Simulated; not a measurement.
# SmCl5, PBE: a self-consistent calculation at fixed positions

Program: an electronic-structure code (development build), plane waves with its own PAW datasets. The cell is a slab in vacuum. It was generated, and needn't be a real material.

## Input

Lengths are in Å, energies in eV and positions fractional. Keys for the starting density, mixing and convergence are left out.

```yaml
crystal:
  lattice:
    - [5.736612, 0.0, 0.0]
    - [-2.848404, -5.97235, 0.0]
    - [0.0, 0.0, 16.825979]
  atoms:
    - { symbol: Sm, position: [0.230061, 0.969208, 0.179058] }
    - { symbol: Cl, position: [0.459955, 0.41849, 0.220922] }
    - { symbol: Cl, position: [0.343801, 0.125705, 0.028147] }
    - { symbol: Cl, position: [0.032504, 0.578853, 0.112867] }
    - { symbol: Cl, position: [0.132882, 0.848472, 0.32598] }
    - { symbol: Cl, position: [0.793351, 0.040556, 0.180125] }
kpoints:
  mp_grid: { grid: [4, 3, 1], shift: [0.5, 0.5, 0.0] }
magnetization:
  spin_polarized: false
scf:
  occupations: { method: fermi_dirac }
  lower_state_search: "off"
hamiltonian:
  pseudopotentials: { kind: paw }
  xc: pbe
basis:
  ecutwfc: 420
```

## Result

- Free energy: -13644.7277 eV per cell, -2274.1213 eV per atom (its zero depends on the PAW datasets)
- Energy extrapolated to zero smearing: -13644.3545 eV per cell
- Valence electrons: 51
- k-points at the start of the run: 6
- Spin: not polarised

Electrons near each atom are the smooth valence density's integral over a sphere (radii in Å: Sm 1.40, Cl 1.28). The spheres may overlap, only waves up to 11 Å⁻¹ are summed, and the values aren't ionic charges.

| Atom | Electrons |
|---|---|
| Sm 1 | 13.55 |
| Cl 2 | 6.02 |
| Cl 3 | 6.03 |
| Cl 4 | 6.06 |
| Cl 5 | 6.08 |
| Cl 6 | 6.11 |

Long-wave Fourier components of the smooth valence density, as its integral over the cell times exp(-iG·r), in electrons:

| h k l | d, Å | Re | Im |
|---|---|---|---|
| 0 0 1 | 16.826 | 19.6 | -38.7 |
| 0 0 2 | 8.413 | -15.7 | -21.6 |
| 0 1 0 | 5.972 | 15.7 | 1.51 |
| 0 1 1 | 5.628 | 8.74 | -15.9 |
| 0 1 -1 | 5.628 | 2.15 | 7.57 |
| 0 0 3 | 5.609 | -13.2 | 2.29 |
| 1 0 0 | 5.178 | 3.77 | -18.0 |
| 1 -1 0 | 5.164 | -0.71 | -20.5 |
| 1 0 1 | 4.949 | -12.7 | -10.3 |
| 1 0 -1 | 4.949 | 12.2 | -2.89 |
| 1 -1 1 | 4.937 | -15.6 | -7.43 |
| 1 -1 -1 | 4.937 | 12.3 | -6.76 |
| 0 1 2 | 4.870 | -7.81 | -9.33 |
| 0 1 -2 | 4.870 | -2.69 | 1.74 |

This state isn't known to be the ground state.
